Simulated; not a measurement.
# Cs2Y2Ga2Se6, PBE: a self-consistent calculation at fixed positions

Program: an electronic-structure code (development build), plane waves with its own PAW datasets. The cell is a known structure type with other elements put in, at an estimated volume. It was generated, and needn't be a real material.

## Input

Lengths are in Å, energies in eV and positions fractional. Keys for the starting density, mixing and convergence are left out.

```yaml
crystal:
  lattice:
    - [4.134131, 0.0, 0.0]
    - [2.067065, -7.714554, 0.0]
    - [0.0, 0.0, -10.791207]
  atoms:
    - { symbol: Cs, position: [0.74239, 0.51522, 0.75] }
    - { symbol: Cs, position: [0.25761, 0.48478, 0.25] }
    - { symbol: "Y", position: [0.0, 0.0, 0.0] }
    - { symbol: "Y", position: [0.0, 0.0, 0.5] }
    - { symbol: Ga, position: [0.45766, 0.08468, 0.75] }
    - { symbol: Ga, position: [0.54234, 0.91532, 0.25] }
    - { symbol: Se, position: [0.37962, 0.24076, 0.95493] }
    - { symbol: Se, position: [0.62038, 0.75924, 0.45493] }
    - { symbol: Se, position: [0.62038, 0.75924, 0.04507] }
    - { symbol: Se, position: [0.37962, 0.24076, 0.54507] }
    - { symbol: Se, position: [0.05921, 0.88158, 0.75] }
    - { symbol: Se, position: [0.94079, 0.11842, 0.25] }
kpoints:
  mp_grid: { grid: [5, 3, 2], shift: [0.5, 0.0, 0.0] }
magnetization:
  spin_polarized: false
scf:
  occupations: { method: cold, width: 0.1584 }
  lower_state_search: "off"
hamiltonian:
  pseudopotentials: { kind: paw }
  xc: pbe
basis:
  ecutwfc: 420
```

## Result

- Free energy: -59433.5922 eV per cell, -4952.7994 eV per atom (its zero depends on the PAW datasets)
- Energy extrapolated to zero smearing: -59433.5864 eV per cell
- Valence electrons: 162
- k-points at the start of the run: 16
- Spin: not polarised

Electrons near each atom are the smooth valence density's integral over a sphere (radii in Å: Cs 1.40, Y 1.40, Ga 1.40, Se 1.40). The spheres may overlap, only waves up to 11 Å⁻¹ are summed, and the values aren't ionic charges.

| Atom | Electrons |
|---|---|
| Cs 1 | 6.68 |
| Cs 2 | 6.68 |
| Y 3 | 8.86 |
| Y 4 | 8.86 |
| Ga 5 | 12.06 |
| Ga 6 | 12.06 |
| Se 7 | 15.11 |
| Se 8 | 15.11 |
| Se 9 | 15.11 |
| Se 10 | 15.11 |
| Se 11 | 15.13 |
| Se 12 | 15.13 |

Long-wave Fourier components of the smooth valence density, as its integral over the cell times exp(-iG·r), in electrons:

| h k l | d, Å | Re | Im |
|---|---|---|---|
| 0 1 0 | 7.715 | 50.7 | 0.00 |
| 0 1 1 | 6.276 | 7.15 | 0.00 |
| 0 1 -1 | 6.276 | -7.15 | 0.00 |
| 0 0 2 | 5.396 | 1.26 | 0.00 |
| 0 1 2 | 4.421 | -10.2 | 0.00 |
| 0 1 -2 | 4.421 | -10.2 | 0.00 |
| 1 1 0 | 3.993 | -20.1 | 0.00 |
| 1 0 0 | 3.993 | -20.1 | 0.00 |
| 0 2 0 | 3.857 | -15.8 | 0.00 |
| 1 1 1 | 3.745 | -15.2 | 0.00 |
| 1 1 -1 | 3.745 | 15.2 | 0.00 |
| 1 0 1 | 3.745 | 15.2 | 0.00 |
| 1 0 -1 | 3.745 | -15.2 | 0.00 |
| 0 2 1 | 3.632 | -3.87 | 0.00 |

This state isn't known to be the ground state.
